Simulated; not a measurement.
# KO2Cr, a composed functional: a self-consistent calculation at fixed positions

Program: an electronic-structure code (development build), plane waves with its own PAW datasets. The cell matches entry 1534559 of the Crystallography Open Database, at 1.003 times its volume per atom.

## Input

Lengths are in Å, energies in eV and positions fractional. Keys for the starting density, mixing and convergence are left out.

```yaml
crystal:
  lattice:
    - [3.047375, 0.0, 0.0]
    - [-1.523687, 2.639115, 0.0]
    - [-1.523687, 0.879705, 5.970212]
  atoms:
    - { symbol: K, position: [0.0, 0.0, 0.0] }
    - { symbol: O, position: [0.2241, 0.7759, 0.6723] }
    - { symbol: O, position: [0.7759, 0.2241, 0.3277] }
    - { symbol: Cr, position: [0.5, 0.5, 0.5], spin: 3.0 }
kpoints:
  mp_grid: { grid: [4, 4, 2], shift: [0, 0, 0] }
magnetization:
  spin_polarized: true
scf:
  occupations: { method: fermi_dirac }
hamiltonian:
  pseudopotentials: { kind: paw }
  xc: { preset: r2scan0, exx: 0.133 }
basis:
  ecutwfc: 500
```

## Result

The hybrid ran on the mesh above. Its free energy and density were then corrected to a 7×7×3 mesh, by adding the change that an r2SCAN run showed between the two meshes.

- Free energy: -6064.5322 eV per cell, -1516.1330 eV per atom (its zero depends on the PAW datasets)
- Valence electrons: 35
- k-points at the start of the run: 14
- Spin: collinear
- Total spin moment of the cell: about 3.0 μB

Electrons near each atom are the smooth valence density's integral over a sphere (radii in Å: K 1.40, O 0.95, Cr 1.40). The spheres may overlap, only waves up to 11 Å⁻¹ are summed, and the values aren't ionic charges. The spin moments are the program's own, from other spheres that don't overlap.

| Atom | Electrons | Spin moment, μB |
|---|---|---|
| K 1 | 7.98 | 0.00 |
| O 2 | 5.77 | 0.01 |
| O 3 | 5.77 | 0.01 |
| Cr 4 | 13.75 | 2.52 |

Long-wave Fourier components of the smooth valence density, as its integral over the cell times exp(-iG·r), in electrons:

| h k l | d, Å | Re | Im |
|---|---|---|---|
| 0 0 1 | 5.970 | -10.2 | 0.00 |
| 0 0 2 | 2.985 | 9.02 | 0.00 |
| 1 0 0 | 2.611 | -2.69 | 0.00 |
| 0 1 0 | 2.611 | -2.69 | 0.00 |
| 1 -1 -1 | 2.611 | -2.69 | 0.00 |
| 1 0 -1 | 2.531 | 4.85 | 0.00 |
| 0 1 1 | 2.531 | 4.85 | 0.00 |
| 1 -1 0 | 2.531 | 4.85 | 0.00 |
| 1 0 1 | 2.274 | 16.9 | 0.00 |
| 0 1 -1 | 2.274 | 16.9 | 0.00 |
| 1 -1 -2 | 2.274 | 16.9 | 0.00 |
| 0 1 2 | 2.125 | 0.98 | 0.00 |
| 1 0 -2 | 2.125 | 0.98 | 0.00 |
| 1 -1 1 | 2.125 | 0.98 | 0.00 |

This state isn't known to be the ground state. A hybrid can settle in a wrong state on a partly filled d or f shell, so these values are doubtful.
